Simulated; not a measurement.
# YbMn2Sb2, LDA: a self-consistent calculation at fixed positions

Program: an electronic-structure code (development build), plane waves with its own PAW datasets. The cell matches entry 1525187 of the Crystallography Open Database, at 1.005 times its volume per atom.

## Input

Lengths are in Å, energies in eV and positions fractional. Keys for the starting density, mixing and convergence are left out.

```yaml
crystal:
  lattice:
    - [4.52956142, 0.0, 0.0]
    - [-2.26478071, 3.92271839, 0.0]
    - [0.0, 0.0, 7.45143905]
  atoms:
    - { symbol: Yb, position: [0.0, 0.0, 0.0] }
    - { symbol: Mn, position: [0.3333, 0.6667, 0.62] }
    - { symbol: Mn, position: [0.6667, 0.3333, 0.38] }
    - { symbol: Sb, position: [0.3333, 0.6667, 0.26] }
    - { symbol: Sb, position: [0.6667, 0.3333, 0.74] }
kpoints:
  mp_grid: { grid: [5, 5, 3], shift: [0.0, 0.0, 0.0] }
magnetization:
  spin_polarized: false
scf:
  occupations: { method: fermi_dirac }
  lower_state_search: "off"
hamiltonian:
  pseudopotentials: { kind: paw }
  xc: lda
basis:
  ecutwfc: 420
```

## Result

- Free energy: -33912.4922 eV per cell, -6782.4984 eV per atom (its zero depends on the PAW datasets)
- Energy extrapolated to zero smearing: -33912.2664 eV per cell
- Valence electrons: 84
- k-points at the start of the run: 24
- Spin: not polarised

Electrons near each atom are the smooth valence density's integral over a sphere (radii in Å: Yb 1.40, Mn 1.40, Sb 1.40). The spheres may overlap, only waves up to 11 Å⁻¹ are summed, and the values aren't ionic charges.

| Atom | Electrons |
|---|---|
| Yb 1 | 21.95 |
| Mn 2 | 14.16 |
| Mn 3 | 14.16 |
| Sb 4 | 13.21 |
| Sb 5 | 13.21 |

Long-wave Fourier components of the smooth valence density, as its integral over the cell times exp(-iG·r), in electrons:

| h k l | d, Å | Re | Im |
|---|---|---|---|
| 0 1 0 | 3.923 | -3.92 | 0.00 |
| 1 0 0 | 3.923 | -3.92 | 0.00 |
| 1 -1 0 | 3.923 | -3.95 | 0.00 |
| 0 0 2 | 3.726 | -0.86 | 0.00 |
| 1 0 1 | 3.471 | 22.7 | 0.00 |
| 1 0 -1 | 3.471 | 30.3 | 0.00 |
| 0 1 1 | 3.471 | 30.3 | 0.00 |
| 0 1 -1 | 3.471 | 22.7 | 0.00 |
| 1 -1 1 | 3.471 | 30.3 | 0.00 |
| 1 -1 -1 | 3.471 | 22.7 | 0.00 |
| 0 1 2 | 2.701 | 37.8 | 0.00 |
| 0 1 -2 | 2.701 | 7.90 | 0.00 |
| 1 0 2 | 2.701 | 7.90 | 0.00 |
| 1 0 -2 | 2.701 | 37.8 | 0.00 |

This state isn't known to be the ground state.
